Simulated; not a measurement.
# Li4H4Rh, a composed functional: a self-consistent calculation at fixed positions

Program: an electronic-structure code (development build), plane waves with its own PAW datasets. The cell is a slab in vacuum. It was generated, and needn't be a real material.

## Input

Lengths are in Å, energies in eV and positions fractional. Keys for the starting density, mixing and convergence are left out.

```yaml
crystal:
  lattice:
    - [4.936316, 0.0, 0.0]
    - [-1.052825, -4.944129, 0.0]
    - [0.0, 0.0, 19.80871592]
  atoms:
    - { symbol: Li, position: [0.395546, 0.393113, 0.53809208] }
    - { symbol: Li, position: [0.921157, 0.653987, 0.57089596] }
    - { symbol: Li, position: [0.313848, 0.885579, 0.46385819] }
    - { symbol: Li, position: [0.782401, 0.647193, 0.42910404] }
    - { symbol: H, position: [0.137615, 0.013058, 0.55404398] }
    - { symbol: H, position: [0.60494, 0.810269, 0.51242439] }
    - { symbol: H, position: [0.579829, 0.278391, 0.45061878] }
    - { symbol: H, position: [0.107323, 0.488361, 0.48738158] }
    - { symbol: Rh, position: [0.845045, 0.147237, 0.50220768] }
kpoints:
  mp_grid: { grid: [4, 4, 1], shift: [0.5, 0.5, 0.0] }
magnetization:
  spin_polarized: false
scf:
  occupations: { method: fermi_dirac }
  lower_state_search: "off"
hamiltonian:
  pseudopotentials: { kind: paw }
  xc: { exchange: slater, correlation: lyp }
efield:
  axis: 3
  dipole_correction: true
  amplitude: 0.272
basis:
  ecutwfc: 420
```

## Result

- Free energy: -7081.7905 eV per cell, -786.8656 eV per atom (its zero depends on the PAW datasets)
- Energy extrapolated to zero smearing: -7081.7371 eV per cell
- Valence electrons: 33
- k-points at the start of the run: 8
- Spin: not polarised

Electrons near each atom are the smooth valence density's integral over a sphere (radii in Å: Li 1.40, H 0.66, Rh 1.40). The spheres may overlap, only waves up to 11 Å⁻¹ are summed, and the values aren't ionic charges.

| Atom | Electrons |
|---|---|
| Li 1 | 2.69 |
| Li 2 | 2.56 |
| Li 3 | 2.70 |
| Li 4 | 2.54 |
| H 5 | 0.57 |
| H 6 | 0.60 |
| H 7 | 0.59 |
| H 8 | 0.59 |
| Rh 9 | 16.10 |

Long-wave Fourier components of the smooth valence density, as its integral over the cell times exp(-iG·r), in electrons:

| h k l | d, Å | Re | Im |
|---|---|---|---|
| 0 0 1 | 19.809 | -31.7 | 0.24 |
| 0 0 2 | 9.904 | 28.3 | -0.50 |
| 0 0 3 | 6.603 | -23.6 | 0.74 |
| 0 0 4 | 4.952 | 18.5 | -0.90 |
| 0 1 0 | 4.944 | 6.19 | -8.00 |
| 1 0 0 | 4.828 | 7.51 | 11.2 |
| 0 1 1 | 4.797 | -5.83 | 7.99 |
| 0 1 -1 | 4.797 | -6.75 | 8.32 |
| 1 0 1 | 4.691 | -6.84 | -10.1 |
| 1 0 -1 | 4.691 | -7.70 | -11.7 |
| 0 1 2 | 4.424 | 5.65 | -8.21 |
| 0 1 -2 | 4.424 | 7.44 | -8.90 |
| 1 0 2 | 4.340 | 5.88 | 8.56 |
| 1 0 -2 | 4.340 | 7.35 | 11.5 |

This state isn't known to be the ground state.
